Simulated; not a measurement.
# NaDyO2, PBE: a self-consistent calculation at fixed positions

Program: an electronic-structure code (development build), plane waves with its own PAW datasets. The cell is a known structure type with other elements put in, then strained and with its atoms displaced. It was generated, and needn't be a real material.

## Input

Lengths are in Å, energies in eV and positions fractional. Keys for the starting density, mixing and convergence are left out.

```yaml
crystal:
  lattice:
    - [3.192121, 0.065083, 0.012867]
    - [-1.539697, 2.763381, 0.062875]
    - [-0.015535, -1.726854, 5.304745]
  atoms:
    - { symbol: Na, position: [0.544028, 0.963638, 0.530489] }
    - { symbol: Dy, position: [0.019228, 0.961889, 0.971064] }
    - { symbol: O, position: [0.223447, 0.476637, 0.776147] }
    - { symbol: O, position: [0.7353, 0.542749, 0.227689] }
kpoints:
  mp_grid: { grid: [6, 7, 4], shift: [0.5, 0.0, 0.0] }
magnetization:
  spin_polarized: false
scf:
  occupations: { method: fermi_dirac }
  lower_state_search: "off"
hamiltonian:
  pseudopotentials: { kind: paw }
  xc: pbe
basis:
  ecutwfc: 420
```

## Result

- Free energy: -13226.7773 eV per cell, -3306.6943 eV per atom (its zero depends on the PAW datasets)
- Energy extrapolated to zero smearing: -13226.4784 eV per cell
- Valence electrons: 41
- k-points at the start of the run: 84
- Spin: not polarised

Electrons near each atom are the smooth valence density's integral over a sphere (radii in Å: Na 1.40, Dy 1.40, O 0.95). The spheres may overlap, only waves up to 11 Å⁻¹ are summed, and the values aren't ionic charges.

| Atom | Electrons |
|---|---|
| Na 1 | 8.69 |
| Dy 2 | 18.58 |
| O 3 | 5.84 |
| O 4 | 5.67 |

Long-wave Fourier components of the smooth valence density, as its integral over the cell times exp(-iG·r), in electrons:

| h k l | d, Å | Re | Im |
|---|---|---|---|
| 0 0 1 | 5.346 | 10.4 | 4.47 |
| 1 0 0 | 2.791 | 6.04 | 0.34 |
| 0 1 -1 | 2.727 | 2.90 | -1.78 |
| 1 -1 0 | 2.693 | 6.75 | -0.73 |
| 0 1 0 | 2.678 | 9.27 | 4.69 |
| 0 0 2 | 2.673 | 8.74 | 2.01 |
| 1 0 -1 | 2.634 | 9.17 | -5.11 |
| 1 -1 1 | 2.564 | 8.26 | -7.34 |
| 1 0 1 | 2.341 | 22.9 | -1.14 |
| 1 -1 -1 | 2.273 | 21.1 | -5.50 |
| 0 1 -2 | 2.239 | 20.6 | 1.84 |
| 0 1 1 | 2.160 | 3.34 | 3.60 |
| 1 0 -2 | 2.086 | 0.39 | -5.11 |
| 1 -1 2 | 2.057 | 2.64 | 3.75 |

This state isn't known to be the ground state.
